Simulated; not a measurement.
# Zn2S2, r2SCAN: a self-consistent calculation at fixed positions

Program: an electronic-structure code (development build), plane waves with its own PAW datasets. The cell matches entry 1100044 of the Crystallography Open Database, at 1.046 times its volume per atom.

## Input

Lengths are in Å, energies in eV and positions fractional. Keys for the starting density, mixing and convergence are left out.

```yaml
crystal:
  lattice:
    - [3.87976658, 0.0, 0.0]
    - [-1.93988329, 3.35998118, 0.0]
    - [0.0, 0.0, 6.35416189]
  atoms:
    - { symbol: Zn, position: [0.3333, 0.6667, 0.0] }
    - { symbol: Zn, position: [0.6666, 0.3333, 0.5] }
    - { symbol: S, position: [0.3333, 0.6667, 0.3748] }
    - { symbol: S, position: [0.6666, 0.3333, 0.8748] }
kpoints:
  mp_grid: { grid: [5, 5, 3], shift: [0.0, 0.0, 0.0] }
magnetization:
  spin_polarized: false
scf:
  occupations: { method: cold, width: 0.022 }
  lower_state_search: "off"
hamiltonian:
  pseudopotentials: { kind: paw }
  xc: r2scan
basis:
  ecutwfc: 500
```

## Result

- Free energy: -8466.8226 eV per cell, -2116.7057 eV per atom (its zero depends on the PAW datasets)
- Energy extrapolated to zero smearing: -8466.8226 eV per cell
- Valence electrons: 36
- k-points at the start of the run: 18
- Spin: not polarised

Electrons near each atom are the smooth valence density's integral over a sphere (radii in Å: Zn 1.40, S 1.32). The spheres may overlap, only waves up to 11 Å⁻¹ are summed, and the values aren't ionic charges.

| Atom | Electrons |
|---|---|
| Zn 1 | 11.28 |
| Zn 2 | 11.28 |
| S 3 | 5.43 |
| S 4 | 5.43 |

Long-wave Fourier components of the smooth valence density, as its integral over the cell times exp(-iG·r), in electrons:

| h k l | d, Å | Re | Im |
|---|---|---|---|
| 0 1 0 | 3.360 | -12.0 | 0.00 |
| 1 0 0 | 3.360 | -12.1 | 0.00 |
| 1 -1 0 | 3.360 | -12.1 | 0.00 |
| 0 0 2 | 3.177 | 17.3 | 5.84 |
| 0 1 1 | 2.970 | 3.19 | 11.3 |
| 0 1 -1 | 2.970 | -3.19 | 11.3 |
| 1 0 1 | 2.970 | -3.19 | -11.3 |
| 1 0 -1 | 2.970 | 3.20 | -11.3 |
| 1 -1 1 | 2.970 | 3.19 | 11.3 |
| 1 -1 -1 | 2.970 | -3.20 | 11.3 |
| 0 1 2 | 2.308 | -7.18 | -1.39 |
| 0 1 -2 | 2.308 | -7.18 | 1.39 |
| 1 0 2 | 2.308 | -7.18 | -1.39 |
| 1 0 -2 | 2.308 | -7.18 | 1.39 |

This state isn't known to be the ground state.
